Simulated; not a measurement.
# TeNaK, CAM-B3LYP: a self-consistent calculation at fixed positions

Program: an electronic-structure code (development build), plane waves with its own PAW datasets. The system is an isolated atom, molecule or cluster in a periodic box.

## Input

Lengths are in Å, energies in eV and positions fractional. Keys for the starting density, mixing and convergence are left out.

```yaml
crystal:
  lattice:
    - [12.04853, 0.0, 0.0]
    - [0.0, 12.753465, 0.0]
    - [0.0, 0.0, 12.641154]
  atoms:
    - { symbol: Te, position: [0.409144577, 0.506454918, 0.389963672] }
    - { symbol: Na, position: [0.590855423, 0.386529506, 0.46957634] }
    - { symbol: K, position: [0.555719564, 0.613470494, 0.610036328] }
kpoints:
  mp_grid: { grid: [1, 1, 1], shift: [0, 0, 0] }
magnetization:
  spin_polarized: false
scf:
  occupations: { method: fermi_dirac }
hamiltonian:
  pseudopotentials: { kind: paw }
  xc: cam_b3lyp
basis:
  ecutwfc: 420
```

## Result

- Free energy: -10035.4042 eV per cell, -3345.1347 eV per atom (its zero depends on the PAW datasets)
- Valence electrons: 34
- k-points at the start of the run: 1
- Spin: not polarised

Electrons near each atom are the smooth valence density's integral over a sphere (radii in Å: Te 1.40, Na 1.40, K 1.40). The spheres may overlap, only waves up to 11 Å⁻¹ are summed, and the values aren't ionic charges.

| Atom | Electrons |
|---|---|
| Te 1 | 14.03 |
| Na 2 | 8.24 |
| K 3 | 7.78 |

Long-wave Fourier components of the smooth valence density, as its integral over the cell times exp(-iG·r), in electrons:

| h k l | d, Å | Re | Im |
|---|---|---|---|
| 0 1 0 | 12.754 | -28.9 | 0.46 |
| 0 0 1 | 12.641 | -27.1 | -6.81 |
| 1 0 0 | 12.049 | -28.4 | -1.47 |
| 0 1 1 | 8.978 | 19.0 | 8.12 |
| 0 1 -1 | 8.978 | 26.7 | -6.47 |
| 1 1 0 | 8.758 | 25.4 | 2.14 |
| 1 -1 0 | 8.758 | 22.6 | 3.71 |
| 1 0 1 | 8.722 | 16.6 | 5.12 |
| 1 0 -1 | 8.722 | 28.7 | -4.93 |
| 1 1 1 | 7.199 | -11.6 | -9.15 |
| 1 1 -1 | 7.199 | -29.8 | 5.52 |
| 1 -1 1 | 7.199 | -15.2 | -4.81 |
| 1 -1 -1 | 7.199 | -19.5 | 2.71 |
| 0 2 0 | 6.377 | 16.7 | -0.55 |

This state isn't known to be the ground state.
